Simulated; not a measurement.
# FeF3Rb, r2SCAN: a self-consistent calculation at fixed positions

Program: an electronic-structure code (development build), plane waves with its own PAW datasets. The cell is a known structure type with other elements put in, at an estimated volume. It was generated, and needn't be a real material.

## Input

Lengths are in Å, energies in eV and positions fractional. Keys for the starting density, mixing and convergence are left out.

```yaml
crystal:
  lattice:
    - [4.14908952, 0.0, 0.0]
    - [0.0, 4.14908952, 0.0]
    - [0.0, 0.0, 4.14908952]
  atoms:
    - { symbol: Fe, position: [0.0, 0.0, 0.0], spin: 4.0 }
    - { symbol: F, position: [0.5, 0.0, 0.0] }
    - { symbol: F, position: [0.0, 0.5, 0.0] }
    - { symbol: F, position: [0.0, 0.0, 0.5] }
    - { symbol: Rb, position: [0.5, 0.5, 0.5] }
kpoints:
  mp_grid: { grid: [4, 4, 4], shift: [0.5, 0.5, 0.5] }
magnetization:
  spin_polarized: true
scf:
  occupations: { method: fermi_dirac }
hamiltonian:
  pseudopotentials: { kind: paw }
  xc: r2scan
basis:
  ecutwfc: 500
```

## Result

- Free energy: -10197.7530 eV per cell, -2039.5506 eV per atom (its zero depends on the PAW datasets)
- Energy extrapolated to zero smearing: -10197.7462 eV per cell
- Valence electrons: 46
- k-points at the start of the run: 32 (the crystal's symmetry wasn't imposed)
- Spin: collinear
- Total spin moment of the cell: about 4.0 μB

Electrons near each atom are the smooth valence density's integral over a sphere (radii in Å: Fe 1.40, F 0.96, Rb 1.40). The spheres may overlap, only waves up to 11 Å⁻¹ are summed, and the values aren't ionic charges. The spin moments are the program's own, from other spheres that don't overlap.

| Atom | Electrons | Spin moment, μB |
|---|---|---|
| Fe 1 | 15.33 | 3.48 |
| F 2 | 6.75 | 0.07 |
| F 3 | 6.75 | 0.07 |
| F 4 | 6.75 | 0.06 |
| Rb 5 | 7.49 | 0.00 |

Long-wave Fourier components of the smooth valence density, as its integral over the cell times exp(-iG·r), in electrons:

| h k l | d, Å | Re | Im |
|---|---|---|---|
| 0 0 1 | 4.149 | 13.4 | 0.00 |
| 0 1 0 | 4.149 | 13.5 | 0.00 |
| 1 0 0 | 4.149 | 13.5 | 0.00 |
| 0 1 1 | 2.934 | 9.73 | 0.00 |
| 0 1 -1 | 2.934 | 9.73 | 0.00 |
| 1 0 1 | 2.934 | 9.73 | 0.00 |
| 1 0 -1 | 2.934 | 9.73 | 0.00 |
| 1 1 0 | 2.934 | 9.68 | 0.00 |
| 1 -1 0 | 2.934 | 9.87 | 0.00 |
| 1 1 1 | 2.396 | -7.39 | 0.00 |
| 1 1 -1 | 2.396 | -7.39 | 0.00 |
| 1 -1 1 | 2.396 | -7.27 | 0.00 |
| 1 -1 -1 | 2.396 | -7.27 | 0.00 |
| 0 0 2 | 2.075 | 23.3 | 0.00 |

This state isn't known to be the ground state.
